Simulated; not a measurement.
# N4H24B3Ga, a composed functional: a self-consistent calculation at fixed positions

Program: an electronic-structure code (development build), plane waves with its own PAW datasets. The cell is a crystal's, with a point defect. It was generated, and needn't be a real material.

## Input

Lengths are in Å, energies in eV and positions fractional. Keys for the starting density, mixing and convergence are left out.

```yaml
crystal:
  lattice:
    - [5.633444, 0.084029, 0.199941]
    - [0.152234, 10.380788, -0.219058]
    - [0.184783, -0.111748, 5.230088]
  atoms:
    - { symbol: "N", position: [0.017667, 0.121951, 0.324771] }
    - { symbol: "N", position: [0.010743, 0.61484, 0.323142] }
    - { symbol: "N", position: [0.511097, 0.382479, 0.806967] }
    - { symbol: "N", position: [0.496961, 0.888942, 0.810604] }
    - { symbol: H, position: [0.002112, 0.215696, 0.359669] }
    - { symbol: H, position: [0.02684, 0.7239, 0.33466] }
    - { symbol: H, position: [0.52562, 0.275732, 0.829149] }
    - { symbol: H, position: [0.488527, 0.753587, 0.850651] }
    - { symbol: H, position: [0.139514, 0.079264, 0.405302] }
    - { symbol: H, position: [0.133667, 0.566679, 0.393143] }
    - { symbol: H, position: [0.342964, 0.434114, 0.901232] }
    - { symbol: H, position: [0.366842, 0.92402, 0.900365] }
    - { symbol: H, position: [0.85461, 0.079168, 0.404719] }
    - { symbol: H, position: [0.871797, 0.569255, 0.420961] }
    - { symbol: H, position: [0.624192, 0.420093, 0.915842] }
    - { symbol: H, position: [0.646051, 0.927527, 0.874104] }
    - { symbol: B, position: [0.000897, 0.103577, 0.00061] }
    - { symbol: B, position: [0.007122, 0.590296, 0.993479] }
    - { symbol: Ga, position: [0.49408, 0.420576, 0.492282] }
    - { symbol: B, position: [0.508936, 0.915928, 0.501598] }
    - { symbol: H, position: [0.015938, 0.469709, 0.934306] }
    - { symbol: H, position: [0.000623, 0.983333, 0.928917] }
    - { symbol: H, position: [0.498191, 0.025225, 0.444253] }
    - { symbol: H, position: [0.510687, 0.513919, 0.43417] }
    - { symbol: H, position: [0.167204, 0.13085, 0.900931] }
    - { symbol: H, position: [0.18039, 0.625778, 0.894204] }
    - { symbol: H, position: [0.305642, 0.36734, 0.396107] }
    - { symbol: H, position: [0.333308, 0.866123, 0.42032] }
    - { symbol: H, position: [0.819169, 0.13845, 0.897148] }
    - { symbol: H, position: [0.830493, 0.627126, 0.883718] }
    - { symbol: H, position: [0.666584, 0.363795, 0.398978] }
    - { symbol: H, position: [0.690025, 0.872082, 0.40812] }
kpoints:
  mp_grid: { grid: [3, 2, 4], shift: [0.0, 0.5, 0.0] }
magnetization:
  spin_polarized: false
scf:
  occupations: { method: gaussian, width: 0.0497 }
  lower_state_search: "off"
hamiltonian:
  pseudopotentials: { kind: paw }
  xc:
    exchange: { pbe: { weight: 1.0, kappa: 0.451, mu: 0.1889 } }
    correlation: lyp
basis:
  ecutwfc: 420
```

## Result

- Free energy: -6116.8771 eV per cell, -191.1524 eV per atom (its zero depends on the PAW datasets)
- Energy extrapolated to zero smearing: -6116.8771 eV per cell
- Valence electrons: 66
- k-points at the start of the run: 12
- Spin: not polarised

Electrons near each atom are the smooth valence density's integral over a sphere (radii in Å: N 1.02, H 0.66, B 1.15, Ga 1.40). The spheres may overlap, only waves up to 11 Å⁻¹ are summed, and the values aren't ionic charges.

| Atom | Electrons |
|---|---|
| N 1 | 5.55 |
| N 2 | 5.44 |
| N 3 | 5.53 |
| N 4 | 5.38 |
| H 5 | 1.01 |
| H 6 | 0.73 |
| H 7 | 0.76 |
| H 8 | 0.49 |
| H 9 | 1.10 |
| H 10 | 1.10 |
| H 11 | 0.74 |
| H 12 | 1.20 |
| H 13 | 0.81 |
| H 14 | 0.90 |
| H 15 | 1.06 |
| H 16 | 0.95 |
| B 17 | 3.50 |
| B 18 | 3.41 |
| Ga 19 | 14.44 |
| B 20 | 3.63 |
| H 21 | 0.74 |
| H 22 | 0.73 |
| H 23 | 0.80 |
| H 24 | 1.28 |
| H 25 | 0.88 |
| H 26 | 0.83 |
| H 27 | 0.83 |
| H 28 | 0.77 |
| H 29 | 0.75 |
| H 30 | 0.75 |
| H 31 | 0.99 |
| H 32 | 0.81 |

Long-wave Fourier components of the smooth valence density, as its integral over the cell times exp(-iG·r), in electrons:

| h k l | d, Å | Re | Im |
|---|---|---|---|
| 0 1 0 | 10.370 | -8.87 | -5.43 |
| 1 0 0 | 5.621 | -8.96 | -1.17 |
| 0 0 1 | 5.216 | -10.2 | 0.24 |
| 0 2 0 | 5.185 | 14.4 | 7.05 |
| 1 1 0 | 5.009 | 7.65 | 4.32 |
| 1 -1 0 | 4.877 | 7.31 | -3.40 |
| 0 1 -1 | 4.745 | 8.10 | 3.32 |
| 0 1 1 | 4.580 | 7.05 | 4.84 |
| 1 0 1 | 3.968 | 10.0 | -14.5 |
| 1 2 0 | 3.873 | -6.34 | -35.5 |
| 0 2 -1 | 3.761 | 8.06 | -8.17 |
| 1 -2 0 | 3.752 | -4.59 | 34.1 |
| 1 -1 1 | 3.720 | -7.66 | 2.81 |
| 1 0 -1 | 3.694 | 11.5 | 14.7 |

This state isn't known to be the ground state.
